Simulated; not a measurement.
# Lu2B4Co3Rh3, PBE: a self-consistent calculation at fixed positions

Program: an electronic-structure code (development build), plane waves with its own PAW datasets. The cell is a stack of two films. It was generated, and needn't be a real material.

## Input

Lengths are in Å, energies in eV and positions fractional. Keys for the starting density, mixing and convergence are left out.

```yaml
crystal:
  lattice:
    - [2.933527, -0.041051, -0.138065]
    - [0.069178, -5.243801, -0.111511]
    - [-0.446557, 0.214024, 9.471648]
  atoms:
    - { symbol: Lu, position: [0.254486, 0.483714, 0.240829] }
    - { symbol: B, position: [0.273766, 0.968227, 0.396178] }
    - { symbol: B, position: [0.288258, 0.976119, 0.098881] }
    - { symbol: Co, position: [0.798353, 0.73593, 0.032872] }
    - { symbol: Co, position: [0.787386, 0.232351, 0.042573] }
    - { symbol: Co, position: [0.791636, 0.976924, 0.246074] }
    - { symbol: B, position: [0.33703, 0.23126, 0.582079] }
    - { symbol: B, position: [0.340923, 0.223526, 0.902129] }
    - { symbol: Lu, position: [0.349161, 0.72518, 0.741334] }
    - { symbol: Rh, position: [0.827322, 0.234055, 0.738819] }
    - { symbol: Rh, position: [0.836055, 0.978265, 0.501031] }
    - { symbol: Rh, position: [0.809488, 0.484452, 0.493204] }
kpoints:
  mp_grid: { grid: [6, 4, 2], shift: [0.0, 0.0, 0.5] }
magnetization:
  spin_polarized: false
scf:
  occupations: { method: fermi_dirac }
  lower_state_search: "off"
hamiltonian:
  pseudopotentials: { kind: paw }
  xc: pbe
basis:
  ecutwfc: 420
```

## Result

- Free energy: -64675.7094 eV per cell, -5389.6425 eV per atom (its zero depends on the PAW datasets)
- Energy extrapolated to zero smearing: -64675.6004 eV per cell
- Valence electrons: 164
- k-points at the start of the run: 24
- Spin: not polarised

Electrons near each atom are the smooth valence density's integral over a sphere (radii in Å: Lu 1.40, B 1.15, Co 1.39, Rh 1.40). The spheres may overlap, only waves up to 11 Å⁻¹ are summed, and the values aren't ionic charges.

| Atom | Electrons |
|---|---|
| Lu 1 | 23.17 |
| B 2 | 4.17 |
| B 3 | 3.22 |
| Co 4 | 16.97 |
| Co 5 | 17.53 |
| Co 6 | 17.61 |
| B 7 | 3.43 |
| B 8 | 3.08 |
| Lu 9 | 23.01 |
| Rh 10 | 16.88 |
| Rh 11 | 17.57 |
| Rh 12 | 16.58 |

Long-wave Fourier components of the smooth valence density, as its integral over the cell times exp(-iG·r), in electrons:

| h k l | d, Å | Re | Im |
|---|---|---|---|
| 0 0 1 | 9.434 | -1.10 | -8.98 |
| 0 1 0 | 5.239 | -2.86 | 3.81 |
| 0 0 2 | 4.717 | -12.9 | -19.8 |
| 0 1 -1 | 4.664 | 4.78 | -2.96 |
| 0 1 1 | 4.500 | -5.25 | 1.98 |
| 0 1 -2 | 3.581 | 9.19 | -6.94 |
| 0 1 2 | 3.434 | 6.97 | -6.16 |
| 0 0 3 | 3.145 | -1.74 | -16.0 |
| 1 0 0 | 2.923 | 11.8 | 28.6 |
| 1 0 -1 | 2.869 | -7.81 | 13.9 |
| 0 1 -3 | 2.748 | -5.19 | 5.53 |
| 1 0 1 | 2.721 | 2.97 | -5.07 |
| 0 1 3 | 2.648 | 8.60 | -1.10 |
| 0 2 0 | 2.619 | -2.04 | -0.16 |

This state isn't known to be the ground state.
